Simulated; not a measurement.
# P2Tl2O8, PBEsol: a self-consistent calculation at fixed positions

Program: an electronic-structure code (development build), plane waves with its own PAW datasets. The cell is a known structure type with other elements put in, at an estimated volume, with no exact symmetry. It was generated, and needn't be a real material.

## Input

Lengths are in Å, energies in eV and positions fractional. Keys for the starting density, mixing and convergence are left out.

```yaml
crystal:
  lattice:
    - [2.59561638, 3.93766058, -0.01721205]
    - [2.70454058, -4.01102466, -0.01729247]
    - [0.04522423, -7.037e-05, -6.94481292]
  atoms:
    - { symbol: P, position: [0.355411, 0.626295, 0.747775] }
    - { symbol: P, position: [0.649883, 0.357543, 0.24001] }
    - { symbol: Tl, position: [0.023554, 0.002997, 0.994999] }
    - { symbol: Tl, position: [0.999091, 0.986948, 0.499587] }
    - { symbol: O, position: [0.703633, 0.768388, 0.733793] }
    - { symbol: O, position: [0.302775, 0.239623, 0.242371] }
    - { symbol: O, position: [0.764171, 0.704579, 0.26085] }
    - { symbol: O, position: [0.22469, 0.283807, 0.746391] }
    - { symbol: O, position: [0.244787, 0.765839, 0.931566] }
    - { symbol: O, position: [0.749775, 0.241698, 0.428695] }
    - { symbol: O, position: [0.758164, 0.237066, 0.064733] }
    - { symbol: O, position: [0.252083, 0.767919, 0.572414] }
kpoints:
  mp_grid: { grid: [4, 4, 3], shift: [0.0, 0.5, 0.0] }
magnetization:
  spin_polarized: false
scf:
  occupations: { method: fermi_dirac }
  lower_state_search: "off"
hamiltonian:
  pseudopotentials: { kind: paw }
  xc: pbesol
basis:
  ecutwfc: 420
```

## Result

- Free energy: -28555.5788 eV per cell, -2379.6316 eV per atom (its zero depends on the PAW datasets)
- Energy extrapolated to zero smearing: -28555.5788 eV per cell
- Valence electrons: 84
- k-points at the start of the run: 24
- Spin: not polarised

Electrons near each atom are the smooth valence density's integral over a sphere (radii in Å: P 1.39, Tl 1.40, O 0.95). The spheres may overlap, only waves up to 11 Å⁻¹ are summed, and the values aren't ionic charges.

| Atom | Electrons |
|---|---|
| P 1 | 9.37 |
| P 2 | 9.75 |
| Tl 3 | 11.70 |
| Tl 4 | 11.65 |
| O 5 | 5.94 |
| O 6 | 5.93 |
| O 7 | 5.87 |
| O 8 | 5.92 |
| O 9 | 5.91 |
| O 10 | 5.87 |
| O 11 | 5.92 |
| O 12 | 5.93 |

Long-wave Fourier components of the smooth valence density, as its integral over the cell times exp(-iG·r), in electrons:

| h k l | d, Å | Re | Im |
|---|---|---|---|
| 0 0 1 | 6.944 | -0.54 | 0.42 |
| 0 1 0 | 4.465 | 15.0 | 0.26 |
| 1 0 0 | 4.353 | 13.3 | -1.09 |
| 1 -1 0 | 3.973 | 14.5 | -1.93 |
| 0 1 1 | 3.775 | -12.0 | -1.08 |
| 0 1 -1 | 3.737 | 12.1 | -2.80 |
| 1 0 1 | 3.707 | 12.7 | -1.38 |
| 1 0 -1 | 3.671 | -11.9 | -2.69 |
| 0 0 2 | 3.472 | 4.89 | -0.68 |
| 1 -1 1 | 3.449 | -11.0 | -0.24 |
| 1 -1 -1 | 3.448 | 9.39 | -0.84 |
| 0 1 2 | 2.756 | 16.4 | 0.62 |
| 1 0 2 | 2.729 | 15.0 | 0.24 |
| 0 1 -2 | 2.727 | 16.2 | 0.29 |

This state isn't known to be the ground state.
